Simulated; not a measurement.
# Zn16S15N, r2SCAN: a self-consistent calculation at fixed positions

Program: an electronic-structure code (development build), plane waves with its own PAW datasets. The cell is a crystal's, with a point defect. It was generated, and needn't be a real material.

## Input

Lengths are in Å, energies in eV and positions fractional. Keys for the starting density, mixing and convergence are left out.

```yaml
crystal:
  lattice:
    - [-5.46656372, 5.46656372, 5.46656372]
    - [5.46656372, -5.46656372, 5.46656372]
    - [5.46656372, 5.46656372, -5.46656372]
  atoms:
    - { symbol: Zn, position: [0.0, 0.0, 0.0] }
    - { symbol: Zn, position: [0.0, 0.25, 0.75] }
    - { symbol: Zn, position: [0.0, 0.5, 0.5] }
    - { symbol: Zn, position: [0.0, 0.75, 0.25] }
    - { symbol: Zn, position: [0.25, 0.0, 0.75] }
    - { symbol: Zn, position: [0.25, 0.25, 0.5] }
    - { symbol: Zn, position: [0.25, 0.5, 0.25] }
    - { symbol: Zn, position: [0.25, 0.75, 0.0] }
    - { symbol: Zn, position: [0.5, 0.0, 0.5] }
    - { symbol: Zn, position: [0.5, 0.25, 0.25] }
    - { symbol: Zn, position: [0.5, 0.5, 0.0] }
    - { symbol: Zn, position: [0.5, 0.75, 0.75] }
    - { symbol: Zn, position: [0.75, 0.0, 0.25] }
    - { symbol: Zn, position: [0.75, 0.25, 0.0] }
    - { symbol: Zn, position: [0.75, 0.5, 0.75] }
    - { symbol: Zn, position: [0.75, 0.75, 0.5] }
    - { symbol: S, position: [0.25, 0.25, 0.25] }
    - { symbol: S, position: [0.25, 0.5, 0.0] }
    - { symbol: S, position: [0.25, 0.75, 0.75] }
    - { symbol: S, position: [0.25, 0.0, 0.5] }
    - { symbol: S, position: [0.5, 0.25, 0.0] }
    - { symbol: S, position: [0.5, 0.5, 0.75] }
    - { symbol: S, position: [0.5, 0.75, 0.5] }
    - { symbol: S, position: [0.5, 0.0, 0.25] }
    - { symbol: S, position: [0.75, 0.25, 0.75] }
    - { symbol: S, position: [0.75, 0.5, 0.5] }
    - { symbol: S, position: [0.75, 0.75, 0.25] }
    - { symbol: S, position: [0.75, 0.0, 0.0] }
    - { symbol: S, position: [0.0, 0.25, 0.5] }
    - { symbol: S, position: [0.0, 0.5, 0.25] }
    - { symbol: S, position: [0.0, 0.75, 0.0] }
    - { symbol: "N", position: [0.0, 0.0, 0.75], spin: 1.0 }
kpoints:
  mp_grid: { grid: [3, 3, 3], shift: [0.5, 0.5, 0.5] }
magnetization:
  spin_polarized: true
scf:
  occupations: { method: gaussian, width: 0.0558 }
hamiltonian:
  pseudopotentials: { kind: paw }
  xc: r2scan
basis:
  ecutwfc: 500
```

## Result

- Free energy: -67208.6902 eV per cell, -2100.2716 eV per atom (its zero depends on the PAW datasets)
- Energy extrapolated to zero smearing: -67208.6902 eV per cell
- Valence electrons: 287
- k-points at the start of the run: 14 (the crystal's symmetry wasn't imposed)
- Spin: collinear

Electrons near each atom are the smooth valence density's integral over a sphere (radii in Å: Zn 1.40, S 1.32, N 1.02). The spheres may overlap, only waves up to 11 Å⁻¹ are summed, and the values aren't ionic charges. The spin moments are the program's own, from other spheres that don't overlap.

| Atom | Electrons | Spin moment, μB |
|---|---|---|
| Zn 1 | 11.24 | 0.01 |
| Zn 2 | 11.24 | 0.01 |
| Zn 3 | 11.38 | 0.00 |
| Zn 4 | 11.38 | 0.00 |
| Zn 5 | 11.24 | 0.01 |
| Zn 6 | 11.39 | 0.00 |
| Zn 7 | 11.38 | 0.00 |
| Zn 8 | 11.38 | 0.00 |
| Zn 9 | 11.38 | 0.00 |
| Zn 10 | 11.38 | 0.00 |
| Zn 11 | 11.39 | 0.00 |
| Zn 12 | 11.39 | 0.00 |
| Zn 13 | 11.38 | 0.00 |
| Zn 14 | 11.38 | 0.00 |
| Zn 15 | 11.39 | 0.00 |
| Zn 16 | 11.24 | 0.01 |
| S 17 | 5.44 | 0.00 |
| S 18 | 5.43 | 0.01 |
| S 19 | 5.44 | 0.00 |
| S 20 | 5.43 | 0.01 |
| S 21 | 5.43 | 0.01 |
| S 22 | 5.44 | 0.00 |
| S 23 | 5.43 | 0.01 |
| S 24 | 5.44 | 0.00 |
| S 25 | 5.44 | 0.00 |
| S 26 | 5.43 | 0.01 |
| S 27 | 5.44 | 0.00 |
| S 28 | 5.43 | 0.01 |
| S 29 | 5.43 | 0.01 |
| S 30 | 5.44 | 0.00 |
| S 31 | 5.43 | 0.01 |
| N 32 | 4.44 | 0.70 |

Long-wave Fourier components of the smooth valence density, as its integral over the cell times exp(-iG·r), in electrons:

| h k l | d, Å | Re | Im |
|---|---|---|---|
| 0 0 1 | 7.731 | 0.00 | -0.53 |
| 0 1 0 | 7.731 | -0.52 | 0.00 |
| 0 1 -1 | 7.731 | 0.00 | 0.52 |
| 1 0 0 | 7.731 | -0.52 | 0.00 |
| 1 0 -1 | 7.731 | 0.00 | 0.52 |
| 1 -1 0 | 7.731 | -0.53 | 0.00 |
| 1 1 -1 | 5.467 | 0.00 | 0.07 |
| 1 -1 1 | 5.467 | 0.00 | -0.23 |
| 1 -1 -1 | 5.467 | 0.00 | 0.23 |
| 0 1 1 | 4.463 | -0.01 | 0.07 |
| 0 1 -2 | 4.463 | -0.07 | -0.01 |
| 0 2 -1 | 4.463 | -0.01 | -0.16 |
| 1 0 1 | 4.463 | -0.01 | 0.07 |
| 1 1 0 | 4.463 | 0.16 | 0.01 |

This state isn't known to be the ground state.
